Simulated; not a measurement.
# Ca3V2O8, a composed functional: a self-consistent calculation at fixed positions

Program: an electronic-structure code (development build), plane waves with its own PAW datasets. The cell is disordered. It was generated, and needn't be a real material.

## Input

Lengths are in Å, energies in eV and positions fractional. Keys for the starting density, mixing and convergence are left out.

```yaml
crystal:
  lattice:
    - [6.552962, 0.436665, -0.828507]
    - [-0.842642, 4.856909, -0.787662]
    - [-0.077135, -0.132055, 5.317174]
  atoms:
    - { symbol: Ca, position: [0.639661, 0.148038, 0.51708] }
    - { symbol: Ca, position: [0.264032, 0.898618, 0.723636] }
    - { symbol: Ca, position: [0.424813, 0.574228, 0.249114] }
    - { symbol: V, position: [0.055217, 0.356, 0.439038] }
    - { symbol: V, position: [0.830024, 0.709646, 0.736219] }
    - { symbol: O, position: [0.996093, 0.278155, 0.863745] }
    - { symbol: O, position: [0.958944, 0.553775, 0.094974] }
    - { symbol: O, position: [0.272581, 0.392084, 0.810746] }
    - { symbol: O, position: [0.237165, 0.120337, 0.158776] }
    - { symbol: O, position: [0.91734, 0.069884, 0.066206] }
    - { symbol: O, position: [0.512987, 0.536995, 0.788147] }
    - { symbol: O, position: [0.738258, 0.796044, 0.137717] }
    - { symbol: O, position: [0.714233, 0.372497, 0.011078] }
kpoints:
  mp_grid: { grid: [3, 4, 4], shift: [0.5, 0.5, 0.5] }
magnetization:
  spin_polarized: false
scf:
  occupations: { method: fermi_dirac }
  lower_state_search: "off"
hamiltonian:
  pseudopotentials: { kind: paw }
  xc: { exchange: r2scan, correlation: pbesol }
basis:
  ecutwfc: 500
```

## Result

- Free energy: -15854.2942 eV per cell, -1219.5611 eV per atom (its zero depends on the PAW datasets)
- Energy extrapolated to zero smearing: -15854.1654 eV per cell
- Valence electrons: 104
- k-points at the start of the run: 24
- Spin: not polarised

Electrons near each atom are the smooth valence density's integral over a sphere (radii in Å: Ca 1.40, V 1.40, O 0.95). The spheres may overlap, only waves up to 11 Å⁻¹ are summed, and the values aren't ionic charges.

| Atom | Electrons |
|---|---|
| Ca 1 | 8.54 |
| Ca 2 | 8.50 |
| Ca 3 | 8.50 |
| V 4 | 11.89 |
| V 5 | 11.84 |
| O 6 | 5.49 |
| O 7 | 5.45 |
| O 8 | 5.54 |
| O 9 | 5.55 |
| O 10 | 5.46 |
| O 11 | 5.56 |
| O 12 | 5.48 |
| O 13 | 5.43 |

Long-wave Fourier components of the smooth valence density, as its integral over the cell times exp(-iG·r), in electrons:

| h k l | d, Å | Re | Im |
|---|---|---|---|
| 1 0 0 | 6.513 | 11.1 | 5.16 |
| 0 0 1 | 5.166 | 8.20 | 7.44 |
| 0 1 0 | 4.880 | -14.2 | -6.47 |
| 1 0 -1 | 4.403 | 5.13 | 5.05 |
| 1 -1 0 | 4.133 | 9.08 | 7.20 |
| 0 1 -1 | 3.950 | 4.15 | 4.57 |
| 1 0 1 | 3.766 | 2.74 | 4.96 |
| 1 1 0 | 3.712 | -8.03 | -8.36 |
| 1 1 -1 | 3.426 | 5.82 | -5.48 |
| 1 -1 1 | 3.331 | 22.1 | -4.10 |
| 2 0 0 | 3.256 | -4.05 | 5.06 |
| 0 1 1 | 3.248 | -7.75 | 2.15 |
| 1 -1 -1 | 3.132 | 2.44 | -5.91 |
| 2 0 -1 | 2.977 | -1.52 | 19.8 |

This state isn't known to be the ground state.
